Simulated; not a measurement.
# Eu2B4Ru4, PBE: a self-consistent calculation at fixed positions

Program: an electronic-structure code (development build), plane waves with its own PAW datasets. The cell is a known structure type with other elements put in, then strained and with its atoms displaced. It was generated, and needn't be a real material.

## Input

Lengths are in Å, energies in eV and positions fractional. Keys for the starting density, mixing and convergence are left out.

```yaml
crystal:
  lattice:
    - [0.006116, 4.576378, 2.864466]
    - [0.015462, -4.609558, 2.916237]
    - [5.141067, 0.011261, -2.871157]
  atoms:
    - { symbol: Eu, position: [0.012078, 0.047992, 0.021092] }
    - { symbol: Eu, position: [0.735158, 0.244379, 0.50491] }
    - { symbol: B, position: [0.30992, 0.666722, 0.00941] }
    - { symbol: B, position: [0.662746, 0.324008, 0.001303] }
    - { symbol: B, position: [0.434037, 0.582101, 0.508131] }
    - { symbol: B, position: [0.067971, 0.899884, 0.49513] }
    - { symbol: Ru, position: [0.389298, 0.382958, 0.754711] }
    - { symbol: Ru, position: [0.664196, 0.632926, 0.265273] }
    - { symbol: Ru, position: [0.370483, 0.880303, 0.73421] }
    - { symbol: Ru, position: [0.094538, 0.665127, 0.245422] }
kpoints:
  mp_grid: { grid: [4, 4, 4], shift: [0.0, 0.5, 0.5] }
magnetization:
  spin_polarized: false
scf:
  occupations: { method: fermi_dirac }
  lower_state_search: "off"
hamiltonian:
  pseudopotentials: { kind: paw }
  xc: pbe
basis:
  ecutwfc: 420
```

## Result

- Free energy: -41658.9035 eV per cell, -4165.8904 eV per atom (its zero depends on the PAW datasets)
- Energy extrapolated to zero smearing: -41658.0980 eV per cell
- Valence electrons: 110
- k-points at the start of the run: 32
- Spin: not polarised

Electrons near each atom are the smooth valence density's integral over a sphere (radii in Å: Eu 1.40, B 1.15, Ru 1.40). The spheres may overlap, only waves up to 11 Å⁻¹ are summed, and the values aren't ionic charges.

| Atom | Electrons |
|---|---|
| Eu 1 | 14.80 |
| Eu 2 | 14.82 |
| B 3 | 3.02 |
| B 4 | 3.54 |
| B 5 | 3.14 |
| B 6 | 4.21 |
| Ru 7 | 15.79 |
| Ru 8 | 16.16 |
| Ru 9 | 15.90 |
| Ru 10 | 16.27 |

Long-wave Fourier components of the smooth valence density, as its integral over the cell times exp(-iG·r), in electrons:

| h k l | d, Å | Re | Im |
|---|---|---|---|
| 0 0 1 | 5.152 | -1.95 | -1.48 |
| 1 -1 0 | 4.593 | 0.57 | -7.50 |
| 0 1 0 | 4.451 | -4.58 | 6.14 |
| 0 1 -1 | 4.425 | -10.9 | -8.09 |
| 1 0 0 | 4.410 | -4.77 | -3.68 |
| 1 0 -1 | 4.392 | -6.94 | 11.5 |
| 1 -1 -1 | 3.432 | 22.7 | 5.52 |
| 1 -1 1 | 3.425 | 11.9 | 0.78 |
| 1 1 -1 | 2.890 | -0.36 | -4.59 |
| 0 1 1 | 2.826 | 21.2 | 13.1 |
| 1 0 1 | 2.813 | 24.4 | -26.5 |
| 0 1 -2 | 2.806 | 18.6 | -20.1 |
| 1 0 -2 | 2.799 | 19.4 | 19.4 |
| 1 -2 0 | 2.632 | -9.26 | 8.33 |

This state isn't known to be the ground state.
